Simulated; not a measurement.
# Mo2Pt4, a composed functional: a self-consistent calculation at fixed positions

Program: an electronic-structure code (development build), plane waves with its own PAW datasets. The cell is strained, with displaced atoms. It was generated, and needn't be a real material.

## Input

Lengths are in Å, energies in eV and positions fractional. Keys for the starting density, mixing and convergence are left out.

```yaml
crystal:
  lattice:
    - [2.63406, -0.117185, 3.887071]
    - [1.409839, -4.251833, -1.885388]
    - [1.23262, 4.250786, -2.007578]
  atoms:
    - { symbol: Mo, position: [0.989086, 0.974914, 0.016244] }
    - { symbol: Mo, position: [0.475465, 0.469332, 0.483413] }
    - { symbol: Pt, position: [0.484837, 0.169384, 0.834085] }
    - { symbol: Pt, position: [0.021675, 0.67658, 0.350355] }
    - { symbol: Pt, position: [0.003773, 0.291365, 0.613104] }
    - { symbol: Pt, position: [0.476434, 0.849749, 0.169823] }
kpoints:
  mp_grid: { grid: [4, 5, 5], shift: [0.0, 0.5, 0.5] }
magnetization:
  spin_polarized: false
scf:
  occupations: { method: gaussian, width: 0.1892 }
  lower_state_search: "off"
hamiltonian:
  pseudopotentials: { kind: paw }
  xc: { exchange: { pbe: 0.82, slater: 0.18 }, correlation: lda }
basis:
  ecutwfc: 420
```

## Result

- Free energy: -60137.9551 eV per cell, -10022.9925 eV per atom (its zero depends on the PAW datasets)
- Energy extrapolated to zero smearing: -60137.9176 eV per cell
- Valence electrons: 100
- k-points at the start of the run: 51
- Spin: not polarised

Electrons near each atom are the smooth valence density's integral over a sphere (radii in Å: Mo 1.40, Pt 1.40). The spheres may overlap, only waves up to 11 Å⁻¹ are summed, and the values aren't ionic charges.

| Atom | Electrons |
|---|---|
| Mo 1 | 13.03 |
| Mo 2 | 12.99 |
| Pt 3 | 17.37 |
| Pt 4 | 17.41 |
| Pt 5 | 17.50 |
| Pt 6 | 17.45 |

Long-wave Fourier components of the smooth valence density, as its integral over the cell times exp(-iG·r), in electrons:

| h k l | d, Å | Re | Im |
|---|---|---|---|
| 1 0 0 | 4.358 | 0.17 | -6.53 |
| 0 1 -1 | 4.247 | -5.29 | 4.32 |
| 0 1 0 | 3.917 | 4.95 | -2.17 |
| 0 0 1 | 3.856 | -4.71 | -4.21 |
| 1 0 -1 | 3.576 | -9.25 | 3.54 |
| 1 -1 0 | 3.497 | -5.58 | -1.86 |
| 1 1 -1 | 3.124 | -0.29 | 2.51 |
| 1 -1 1 | 2.965 | 0.79 | 0.17 |
| 1 1 0 | 2.549 | -2.77 | 2.94 |
| 1 0 1 | 2.488 | -9.84 | -0.14 |
| 0 2 -1 | 2.397 | -0.26 | 4.00 |
| 0 1 -2 | 2.356 | -1.17 | 0.71 |
| 1 -1 -1 | 2.329 | -1.14 | -6.75 |
| 1 1 -2 | 2.322 | 42.1 | 1.23 |

This state isn't known to be the ground state.
